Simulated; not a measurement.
# S7NiLu4Cu4, RPBE: a self-consistent calculation at fixed positions

Program: an electronic-structure code (development build), plane waves with its own PAW datasets. The cell is a crystal's, with a point defect. It was generated, and needn't be a real material.

## Input

Lengths are in Å, energies in eV and positions fractional. Keys for the starting density, mixing and convergence are left out.

```yaml
crystal:
  lattice:
    - [13.142862, 0.002027, -0.003505]
    - [0.000603, 3.910145, -0.000894]
    - [-0.001663, -0.001428, 6.24384]
  atoms:
    - { symbol: S, position: [0.450106, 0.215444, 0.778257] }
    - { symbol: S, position: [0.029776, 0.751663, 0.29031] }
    - { symbol: S, position: [0.966365, 0.261308, 0.725276] }
    - { symbol: S, position: [0.531025, 0.704474, 0.238003] }
    - { symbol: S, position: [0.290794, 0.25847, 0.232952] }
    - { symbol: S, position: [0.20872, 0.724862, 0.746852] }
    - { symbol: Ni, position: [0.787971, 0.247401, 0.290066] }
    - { symbol: S, position: [0.709939, 0.731084, 0.770831] }
    - { symbol: Lu, position: [0.127241, 0.24408, 0.48008] }
    - { symbol: Lu, position: [0.378018, 0.800192, 0.024209] }
    - { symbol: Lu, position: [0.642809, 0.264731, 0.00152] }
    - { symbol: Lu, position: [0.864586, 0.741965, 0.5247] }
    - { symbol: Cu, position: [0.437615, 0.24662, 0.39618] }
    - { symbol: Cu, position: [0.047353, 0.769144, 0.85837] }
    - { symbol: Cu, position: [0.939267, 0.244005, 0.073909] }
    - { symbol: Cu, position: [0.554218, 0.745794, 0.604121] }
kpoints:
  mp_grid: { grid: [2, 5, 3], shift: [0.0, 0.0, 0.5] }
magnetization:
  spin_polarized: false
scf:
  occupations: { method: fermi_dirac }
  lower_state_search: "off"
hamiltonian:
  pseudopotentials: { kind: paw }
  xc: rpbe
basis:
  ecutwfc: 420
```

## Result

- Free energy: -97698.6430 eV per cell, -6106.1652 eV per atom (its zero depends on the PAW datasets)
- Energy extrapolated to zero smearing: -97698.6404 eV per cell
- Valence electrons: 236
- k-points at the start of the run: 16
- Spin: not polarised

Electrons near each atom are the smooth valence density's integral over a sphere (radii in Å: S 1.32, Ni 1.38, Lu 1.40, Cu 1.40). The spheres may overlap, only waves up to 11 Å⁻¹ are summed, and the values aren't ionic charges.

| Atom | Electrons |
|---|---|
| S 1 | 5.49 |
| S 2 | 5.48 |
| S 3 | 5.64 |
| S 4 | 5.57 |
| S 5 | 5.58 |
| S 6 | 5.41 |
| Ni 7 | 17.58 |
| S 8 | 5.55 |
| Lu 9 | 22.90 |
| Lu 10 | 23.09 |
| Lu 11 | 22.90 |
| Lu 12 | 23.01 |
| Cu 13 | 18.67 |
| Cu 14 | 18.64 |
| Cu 15 | 18.49 |
| Cu 16 | 18.50 |

Long-wave Fourier components of the smooth valence density, as its integral over the cell times exp(-iG·r), in electrons:

| h k l | d, Å | Re | Im |
|---|---|---|---|
| 1 0 0 | 13.143 | 3.57 | 14.6 |
| 2 0 0 | 6.571 | 36.0 | 10.7 |
| 0 0 1 | 6.244 | -4.81 | -8.32 |
| 1 0 -1 | 5.641 | -16.5 | -5.34 |
| 1 0 1 | 5.639 | -8.04 | 6.78 |
| 2 0 -1 | 4.528 | -28.1 | -12.4 |
| 2 0 1 | 4.525 | 30.6 | 17.5 |
| 3 0 0 | 4.381 | -4.44 | -17.4 |
| 0 1 0 | 3.910 | 4.99 | -12.4 |
| 1 1 0 | 3.748 | 8.50 | -11.9 |
| 1 -1 0 | 3.748 | -10.1 | -2.87 |
| 3 0 -1 | 3.587 | 96.5 | -3.39 |
| 3 0 1 | 3.585 | 69.0 | 13.3 |
| 2 1 0 | 3.361 | -12.3 | 22.6 |

This state isn't known to be the ground state.
